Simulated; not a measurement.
# DySb2Mn2, PBE +U: a self-consistent calculation at fixed positions

Program: an electronic-structure code (development build), plane waves with its own PAW datasets. The cell is a known structure type with other elements put in, at an estimated volume. It was generated, and needn't be a real material.

## Input

Lengths are in Å, energies in eV and positions fractional. Keys for the starting density, mixing and convergence are left out.

```yaml
crystal:
  lattice:
    - [0.0, 4.29295608, 0.0]
    - [4.29295608, 0.0, 0.0]
    - [2.14647804, 2.14647804, -5.72394144]
  atoms:
    - { symbol: Dy, position: [0.0, 0.0, 0.0], spin: 5.0 }
    - { symbol: Sb, position: [0.372, 0.372, 0.256] }
    - { symbol: Sb, position: [0.628, 0.628, 0.744] }
    - { symbol: Mn, position: [0.75, 0.25, 0.5], spin: -4.5 }
    - { symbol: Mn, position: [0.25, 0.75, 0.5], spin: 4.5 }
kpoints:
  mp_grid: { grid: [5, 5, 3], shift: [0.5, 0.5, 0.5] }
magnetization:
  spin_polarized: true
scf:
  occupations: { method: fermi_dirac, width: 0.0173 }
hamiltonian:
  pseudopotentials: { kind: paw }
  xc: pbe
  hubbard:
    projectors: all-electron-ortho-atomic
    sites:
      - { species: Dy, l: f, u_eff: 4.43 }
      - { species: Mn, l: d, u_eff: 4.44 }
basis:
  ecutwfc: 420
```

## Result

- Free energy: -31368.1218 eV per cell, -6273.6244 eV per atom (its zero depends on the PAW datasets)
- Energy extrapolated to zero smearing: -31368.1215 eV per cell
- Valence electrons: 80
- k-points at the start of the run: 38 (the crystal's symmetry wasn't imposed)
- Spin: collinear
- Total spin moment of the cell: about 4.0 μB

Electrons near each atom are the smooth valence density's integral over a sphere (radii in Å: Dy 1.40, Sb 1.40, Mn 1.40). The spheres may overlap, only waves up to 11 Å⁻¹ are summed, and the values aren't ionic charges. The spin moments are the program's own, from other spheres that don't overlap.

| Atom | Electrons | Spin moment, μB |
|---|---|---|
| Dy 1 | 17.92 | 4.10 |
| Sb 2 | 13.52 | -0.01 |
| Sb 3 | 13.52 | -0.01 |
| Mn 4 | 14.44 | -4.00 |
| Mn 5 | 14.45 | 3.97 |

Long-wave Fourier components of the smooth valence density, as its integral over the cell times exp(-iG·r), in electrons:

| h k l | d, Å | Re | Im |
|---|---|---|---|
| 0 0 1 | 5.724 | -10.5 | 0.00 |
| 0 1 0 | 4.020 | -0.08 | 0.01 |
| 0 1 1 | 4.020 | -0.08 | -0.01 |
| 1 0 0 | 4.020 | -0.08 | 0.00 |
| 1 0 1 | 4.020 | -0.08 | 0.00 |
| 1 1 1 | 3.036 | 10.0 | 0.00 |
| 1 -1 0 | 3.036 | 10.0 | 0.00 |
| 0 0 2 | 2.862 | 15.3 | 0.00 |
| 0 1 2 | 2.852 | 25.0 | 0.00 |
| 0 1 -1 | 2.852 | 25.0 | 0.00 |
| 1 0 2 | 2.852 | 25.1 | -0.01 |
| 1 0 -1 | 2.852 | 25.1 | 0.01 |
| 1 1 0 | 2.682 | 30.3 | 0.00 |
| 1 1 2 | 2.682 | 30.3 | 0.00 |

This state isn't known to be the ground state. An open f shell has many self-consistent states, and a run often ends in a higher one.
